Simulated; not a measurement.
# Bi2O9PbNb2, a composed functional: a self-consistent calculation at fixed positions

Program: an electronic-structure code (development build), plane waves with its own PAW datasets. The cell is strained, with displaced atoms. It was generated, and needn't be a real material.

## Input

Lengths are in Å, energies in eV and positions fractional. Keys for the starting density, mixing and convergence are left out.

```yaml
crystal:
  lattice:
    - [-2.876533, 2.725745, 0.015093]
    - [2.587659, -0.218274, 12.996772]
    - [2.784824, 2.634219, -0.089463]
  atoms:
    - { symbol: Bi, position: [0.203296, 0.4059, 0.778078] }
    - { symbol: Bi, position: [0.790703, 0.593937, 0.181719] }
    - { symbol: O, position: [0.261434, 0.507352, 0.246436] }
    - { symbol: O, position: [0.48762, 0.005621, 0.503132] }
    - { symbol: Pb, position: [0.993865, 0.001947, 0.008085] }
    - { symbol: O, position: [0.119055, 0.173993, 0.420092] }
    - { symbol: O, position: [0.403343, 0.827301, 0.075624] }
    - { symbol: Nb, position: [0.420685, 0.823362, 0.585319] }
    - { symbol: Nb, position: [0.583575, 0.175987, 0.407846] }
    - { symbol: O, position: [0.333287, 0.650816, 0.688487] }
    - { symbol: O, position: [0.664259, 0.354506, 0.337701] }
    - { symbol: O, position: [0.892694, 0.820038, 0.599914] }
    - { symbol: O, position: [0.570063, 0.179583, 0.909471] }
    - { symbol: O, position: [0.733481, 0.50525, 0.734672] }
kpoints:
  mp_grid: { grid: [5, 2, 5], shift: [0.5, 0.5, 0.5] }
magnetization:
  spin_polarized: false
scf:
  occupations: { method: gaussian, width: 0.0297 }
  lower_state_search: "off"
hamiltonian:
  pseudopotentials: { kind: paw }
  xc: { exchange: { rpw86: 0.14, b88: 0.86 }, correlation: pbe }
basis:
  ecutwfc: 420
```

## Result

- Free energy: -51115.0298 eV per cell, -3651.0736 eV per atom (its zero depends on the PAW datasets)
- Energy extrapolated to zero smearing: -51115.0298 eV per cell
- Valence electrons: 124
- k-points at the start of the run: 25
- Spin: not polarised

Electrons near each atom are the smooth valence density's integral over a sphere (radii in Å: Bi 1.40, O 0.95, Pb 1.40, Nb 1.40). The spheres may overlap, only waves up to 11 Å⁻¹ are summed, and the values aren't ionic charges.

| Atom | Electrons |
|---|---|
| Bi 1 | 12.56 |
| Bi 2 | 12.68 |
| O 3 | 5.66 |
| O 4 | 5.59 |
| Pb 5 | 11.74 |
| O 6 | 5.77 |
| O 7 | 5.80 |
| Nb 8 | 11.90 |
| Nb 9 | 11.97 |
| O 10 | 5.48 |
| O 11 | 5.48 |
| O 12 | 5.74 |
| O 13 | 5.80 |
| O 14 | 5.68 |

Long-wave Fourier components of the smooth valence density, as its integral over the cell times exp(-iG·r), in electrons:

| h k l | d, Å | Re | Im |
|---|---|---|---|
| 0 1 0 | 13.039 | -1.93 | 0.23 |
| 0 2 0 | 6.519 | 8.28 | -1.50 |
| 0 3 0 | 4.346 | -19.4 | -0.20 |
| 1 0 0 | 3.915 | -12.3 | -0.81 |
| 1 -1 0 | 3.909 | -5.85 | -1.29 |
| 0 0 1 | 3.809 | -8.91 | 1.35 |
| 0 1 1 | 3.760 | -8.76 | 1.13 |
| 1 1 0 | 3.609 | -0.74 | -0.28 |
| 1 -2 0 | 3.594 | 2.03 | -0.05 |
| 0 1 -1 | 3.561 | 1.49 | 2.88 |
| 0 2 1 | 3.443 | -0.11 | -3.00 |
| 0 4 0 | 3.260 | -7.19 | -2.04 |
| 1 2 0 | 3.161 | 24.5 | 0.83 |
| 0 2 -1 | 3.154 | 25.6 | -0.47 |

This state isn't known to be the ground state.
